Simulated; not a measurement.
# NiB3P4Sr2Ag4, a composed functional: a self-consistent calculation at fixed positions

Program: an electronic-structure code (development build), plane waves with its own PAW datasets. The cell is a stack of two films. It was generated, and needn't be a real material.

## Input

Lengths are in Å, energies in eV and positions fractional. Keys for the starting density, mixing and convergence are left out.

```yaml
crystal:
  lattice:
    - [5.376748, 0.010253, -0.012752]
    - [-1.827734, -5.595022, -0.000857]
    - [-0.02178, 0.008487, 9.202157]
  atoms:
    - { symbol: Ni, position: [0.113786, 0.180457, 0.119592] }
    - { symbol: B, position: [0.513435, 0.984599, 0.29486] }
    - { symbol: P, position: [0.108169, 0.688763, 0.350107] }
    - { symbol: P, position: [0.013806, 0.463766, 0.066298] }
    - { symbol: P, position: [0.738568, 0.897598, 0.157753] }
    - { symbol: P, position: [0.39944, 0.269788, 0.253652] }
    - { symbol: B, position: [0.810768, 0.57688, 0.207107] }
    - { symbol: B, position: [0.409704, 0.777085, 0.016876] }
    - { symbol: Sr, position: [0.914178, 0.469619, 0.55535] }
    - { symbol: Sr, position: [0.331724, 0.045284, 0.500411] }
    - { symbol: Ag, position: [0.431599, 0.555619, 0.706544] }
    - { symbol: Ag, position: [0.819907, 0.950246, 0.715232] }
    - { symbol: Ag, position: [0.568659, 0.227787, 0.888501] }
    - { symbol: Ag, position: [0.177796, 0.82143, 0.885209] }
kpoints:
  mp_grid: { grid: [4, 3, 2], shift: [0.0, 0.0, 0.5] }
magnetization:
  spin_polarized: false
scf:
  occupations: { method: cold, width: 0.0784 }
  lower_state_search: "off"
hamiltonian:
  pseudopotentials: { kind: paw }
  xc: { exchange: rpw86, correlation: none }
basis:
  ecutwfc: 420
```

## Result

- Free energy: -46628.3166 eV per cell, -3330.5940 eV per atom (its zero depends on the PAW datasets)
- Energy extrapolated to zero smearing: -46628.3152 eV per cell
- Valence electrons: 143
- k-points at the start of the run: 12
- Spin: not polarised

Electrons near each atom are the smooth valence density's integral over a sphere (radii in Å: Ni 1.38, B 1.15, P 1.39, Sr 1.40, Ag 1.40). The spheres may overlap, only waves up to 11 Å⁻¹ are summed, and the values aren't ionic charges.

| Atom | Electrons |
|---|---|
| Ni 1 | 18.46 |
| B 2 | 2.95 |
| P 3 | 4.91 |
| P 4 | 5.03 |
| P 5 | 4.90 |
| P 6 | 5.22 |
| B 7 | 2.89 |
| B 8 | 2.90 |
| Sr 9 | 8.28 |
| Sr 10 | 8.45 |
| Ag 11 | 18.11 |
| Ag 12 | 18.09 |
| Ag 13 | 17.99 |
| Ag 14 | 18.42 |

Long-wave Fourier components of the smooth valence density, as its integral over the cell times exp(-iG·r), in electrons:

| h k l | d, Å | Re | Im |
|---|---|---|---|
| 0 0 1 | 9.202 | 20.3 | 30.5 |
| 0 1 0 | 5.591 | 14.7 | -4.29 |
| 1 0 0 | 5.108 | -0.91 | -13.2 |
| 0 1 -1 | 4.782 | 27.4 | -10.2 |
| 0 1 1 | 4.775 | -5.98 | -10.7 |
| 0 0 2 | 4.601 | -15.0 | -6.14 |
| 1 -1 0 | 4.543 | 5.10 | -5.88 |
| 1 0 -1 | 4.476 | 13.4 | 7.51 |
| 1 0 1 | 4.456 | -6.08 | -26.5 |
| 1 -1 -1 | 4.079 | 0.24 | -6.32 |
| 1 -1 1 | 4.069 | -4.30 | -8.05 |
| 0 1 -2 | 3.556 | 9.08 | -17.4 |
| 0 1 2 | 3.550 | -8.69 | -3.00 |
| 1 0 -2 | 3.427 | 2.94 | 5.19 |

This state isn't known to be the ground state.
